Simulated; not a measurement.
# La4Ni2O7, r2SCAN: a self-consistent calculation at fixed positions

Program: an electronic-structure code (development build), plane waves with its own PAW datasets. The cell is a crystal's, with a point defect. It was generated, and needn't be a real material.

## Input

Lengths are in Å, energies in eV and positions fractional. Keys for the starting density, mixing and convergence are left out.

```yaml
crystal:
  lattice:
    - [-5.495197, -0.028405, 0.017589]
    - [-0.028587, -5.605828, -0.01553]
    - [2.727373, 0.031947, 6.21525]
  atoms:
    - { symbol: La, position: [0.377139, 0.017129, 0.728434] }
    - { symbol: La, position: [0.864098, 0.486947, 0.720414] }
    - { symbol: La, position: [0.632424, 0.987435, 0.268836] }
    - { symbol: La, position: [0.12678, 0.516628, 0.262509] }
    - { symbol: Ni, position: [0.991661, 0.99942, 0.996661] }
    - { symbol: Ni, position: [0.493089, 0.50569, 0.996518] }
    - { symbol: O, position: [0.732134, 0.753191, 0.979386] }
    - { symbol: O, position: [0.759441, 0.244999, 0.028185] }
    - { symbol: O, position: [0.275566, 0.260542, 0.030676] }
    - { symbol: O, position: [0.229739, 0.763405, 0.951609] }
    - { symbol: O, position: [0.684008, 0.550138, 0.358829] }
    - { symbol: O, position: [0.819109, 0.048018, 0.637754] }
    - { symbol: O, position: [0.334979, 0.439238, 0.648283] }
kpoints:
  mp_grid: { grid: [4, 3, 3], shift: [0.0, 0.0, 0.0] }
magnetization:
  spin_polarized: false
scf:
  occupations: { method: tetrahedron }
  lower_state_search: "off"
hamiltonian:
  pseudopotentials: { kind: paw }
  xc: r2scan
basis:
  ecutwfc: 500
```

## Result

- Free energy: -40745.0069 eV per cell, -3134.2313 eV per atom (its zero depends on the PAW datasets)
- Valence electrons: 122
- k-points at the start of the run: 19
- Spin: not polarised

Electrons near each atom are the smooth valence density's integral over a sphere (radii in Å: La 1.40, Ni 1.38, O 0.95). The spheres may overlap, only waves up to 11 Å⁻¹ are summed, and the values aren't ionic charges.

| Atom | Electrons |
|---|---|
| La 1 | 8.20 |
| La 2 | 8.23 |
| La 3 | 8.27 |
| La 4 | 8.20 |
| Ni 5 | 18.06 |
| Ni 6 | 18.20 |
| O 7 | 5.76 |
| O 8 | 5.74 |
| O 9 | 5.74 |
| O 10 | 5.74 |
| O 11 | 5.66 |
| O 12 | 5.66 |
| O 13 | 5.65 |

Long-wave Fourier components of the smooth valence density, as its integral over the cell times exp(-iG·r), in electrons:

| h k l | d, Å | Re | Im |
|---|---|---|---|
| 0 0 1 | 6.224 | 40.7 | 5.35 |
| 0 1 0 | 5.606 | -4.73 | -1.47 |
| 1 0 0 | 5.039 | -3.40 | 6.12 |
| 1 0 -1 | 5.015 | -3.43 | -4.53 |
| 0 1 -1 | 4.177 | 1.09 | -2.09 |
| 0 1 1 | 4.154 | 5.45 | 5.63 |
| 1 1 0 | 3.761 | 19.5 | 5.67 |
| 1 1 -1 | 3.759 | 23.5 | -4.32 |
| 1 -1 0 | 3.734 | 22.8 | 5.52 |
| 1 -1 -1 | 3.716 | 20.2 | -1.68 |
| 1 0 1 | 3.322 | 4.91 | -2.40 |
| 1 0 -2 | 3.301 | 2.87 | 2.07 |
| 0 0 2 | 3.112 | 24.9 | -3.88 |
| 1 1 1 | 2.860 | 26.4 | 3.51 |

This state isn't known to be the ground state.
